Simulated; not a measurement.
# PdCl4Ag2, a composed functional: a self-consistent calculation at fixed positions

Program: an electronic-structure code (development build), plane waves with its own PAW datasets. The cell is a known structure type with other elements put in, at an estimated volume. It was generated, and needn't be a real material.

## Input

Lengths are in Å, energies in eV and positions fractional. Keys for the starting density, mixing and convergence are left out.

```yaml
crystal:
  lattice:
    - [6.990368, 0.0, 0.0]
    - [0.0, 6.990368, 0.0]
    - [0.0, 0.0, 4.178802]
  atoms:
    - { symbol: Pd, position: [0.0, 0.0, 0.0] }
    - { symbol: Cl, position: [0.2278, 0.2278, 0.0] }
    - { symbol: Cl, position: [0.7722, 0.2278, 0.0] }
    - { symbol: Cl, position: [0.7722, 0.7722, 0.0] }
    - { symbol: Cl, position: [0.2278, 0.7722, 0.0] }
    - { symbol: Ag, position: [0.0, 0.5, 0.5] }
    - { symbol: Ag, position: [0.5, 0.0, 0.5] }
kpoints:
  mp_grid: { grid: [2, 2, 3], shift: [0, 0, 0] }
magnetization:
  spin_polarized: false
scf:
  occupations: { method: fermi_dirac }
hamiltonian:
  pseudopotentials: { kind: paw }
  xc: { preset: r2scan0, exx: 0.331 }
basis:
  ecutwfc: 500
```

## Result

The hybrid ran on the mesh above. Its free energy and density were then corrected to a 3×3×4 mesh, by adding the change that an r2SCAN run showed between the two meshes.

- Free energy: -26528.0139 eV per cell, -3789.7163 eV per atom (its zero depends on the PAW datasets)
- Valence electrons: 84
- k-points at the start of the run: 6
- Spin: not polarised

Electrons near each atom are the smooth valence density's integral over a sphere (radii in Å: Pd 1.40, Cl 1.28, Ag 1.40). The spheres may overlap, only waves up to 11 Å⁻¹ are summed, and the values aren't ionic charges.

| Atom | Electrons |
|---|---|
| Pd 1 | 17.58 |
| Cl 2 | 6.26 |
| Cl 3 | 6.26 |
| Cl 4 | 6.26 |
| Cl 5 | 6.26 |
| Ag 6 | 17.65 |
| Ag 7 | 17.65 |

Long-wave Fourier components of the smooth valence density, as its integral over the cell times exp(-iG·r), in electrons:

| h k l | d, Å | Re | Im |
|---|---|---|---|
| 0 1 0 | 6.990 | 19.8 | 0.00 |
| 1 0 0 | 6.990 | 19.8 | 0.00 |
| 1 1 0 | 4.943 | -16.6 | 0.00 |
| 1 -1 0 | 4.943 | -16.6 | 0.00 |
| 0 0 1 | 4.179 | 3.63 | 0.00 |
| 0 1 1 | 3.587 | 15.4 | 0.00 |
| 0 1 -1 | 3.587 | 15.4 | 0.00 |
| 1 0 1 | 3.587 | 15.4 | 0.00 |
| 1 0 -1 | 3.587 | 15.4 | 0.00 |
| 0 2 0 | 3.495 | 24.4 | 0.00 |
| 2 0 0 | 3.495 | 24.4 | 0.00 |
| 1 1 1 | 3.191 | 38.7 | 0.00 |
| 1 1 -1 | 3.191 | 38.7 | 0.00 |
| 1 -1 1 | 3.191 | 38.7 | 0.00 |

This state isn't known to be the ground state.
